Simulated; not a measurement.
# Rh4Ba4, PBE with spin-orbit coupling: a self-consistent calculation at fixed positions

Program: an electronic-structure code (development build), plane waves with its own PAW datasets. The cell is a known structure type with other elements put in, at an estimated volume. It was generated, and needn't be a real material.

## Input

Lengths are in Å, energies in eV and positions fractional. Keys for the starting density, mixing and convergence are left out.

```yaml
crystal:
  lattice:
    - [10.24262739, 0.0, 0.0]
    - [0.0, 5.1213137, 0.0]
    - [0.0, 0.0, 4.1161962]
  atoms:
    - { symbol: Rh, position: [0.0, 0.0, 0.0], spin: 1, spin_axis: [0.0, 0.0, 1.0] }
    - { symbol: Rh, position: [0.5, 0.0, 0.0], spin: 1, spin_axis: [0.0, 0.0, 1.0] }
    - { symbol: Ba, position: [0.0, 0.5, 0.5] }
    - { symbol: Ba, position: [0.5, 0.5, 0.5] }
    - { symbol: Ba, position: [0.25, 0.0, 0.5] }
    - { symbol: Ba, position: [0.75, 0.0, 0.5] }
    - { symbol: Rh, position: [0.25, 0.5, 0.0], spin: 1, spin_axis: [0.0, 0.0, 1.0] }
    - { symbol: Rh, position: [0.75, 0.5, 0.0], spin: 1, spin_axis: [0.0, 0.0, 1.0] }
kpoints:
  mp_grid: { grid: [2, 4, 5], shift: [0.5, 0.0, 0.5] }
magnetization:
  noncollinear: true
  spin_orbit: true
scf:
  occupations: { method: fermi_dirac, width: 0.0484 }
hamiltonian:
  pseudopotentials: { kind: paw_fr }
  xc: pbe
basis:
  ecutwfc: 420
```

## Result

- Free energy: -49435.0091 eV per cell, -6179.3761 eV per atom (its zero depends on the PAW datasets)
- Energy extrapolated to zero smearing: -49434.9794 eV per cell
- Valence electrons: 108
- k-points at the start of the run: 9
- Spin: spinor wavefunctions, with every site's spin moment under 0.01 μB

Electrons near each atom are the smooth valence density's integral over a sphere (radii in Å: Rh 1.40, Ba 1.40). The spheres may overlap, only waves up to 11 Å⁻¹ are summed, and the values aren't ionic charges.

| Atom | Electrons |
|---|---|
| Rh 1 | 16.03 |
| Rh 2 | 16.03 |
| Ba 3 | 7.45 |
| Ba 4 | 7.45 |
| Ba 5 | 7.45 |
| Ba 6 | 7.45 |
| Rh 7 | 16.03 |
| Rh 8 | 16.03 |

Long-wave Fourier components of the smooth valence density, as its integral over the cell times exp(-iG·r), in electrons:

| h k l | d, Å | Re | Im |
|---|---|---|---|
| 0 0 1 | 4.116 | 31.4 | 0.00 |
| 2 1 0 | 3.621 | 30.9 | 0.00 |
| 2 -1 0 | 3.621 | 30.9 | 0.00 |
| 2 1 1 | 2.719 | 50.3 | 0.00 |
| 2 1 -1 | 2.719 | 50.3 | 0.00 |
| 2 -1 1 | 2.719 | 50.3 | 0.00 |
| 2 -1 -1 | 2.719 | 50.3 | 0.00 |
| 0 2 0 | 2.561 | 46.7 | 0.00 |
| 4 0 0 | 2.561 | 46.7 | 0.00 |
| 0 2 1 | 2.174 | 24.4 | 0.00 |
| 0 2 -1 | 2.174 | 24.4 | 0.00 |
| 4 0 1 | 2.174 | 24.4 | 0.00 |
| 4 0 -1 | 2.174 | 24.4 | 0.00 |
| 0 0 2 | 2.058 | 32.0 | 0.00 |

This state isn't known to be the ground state.
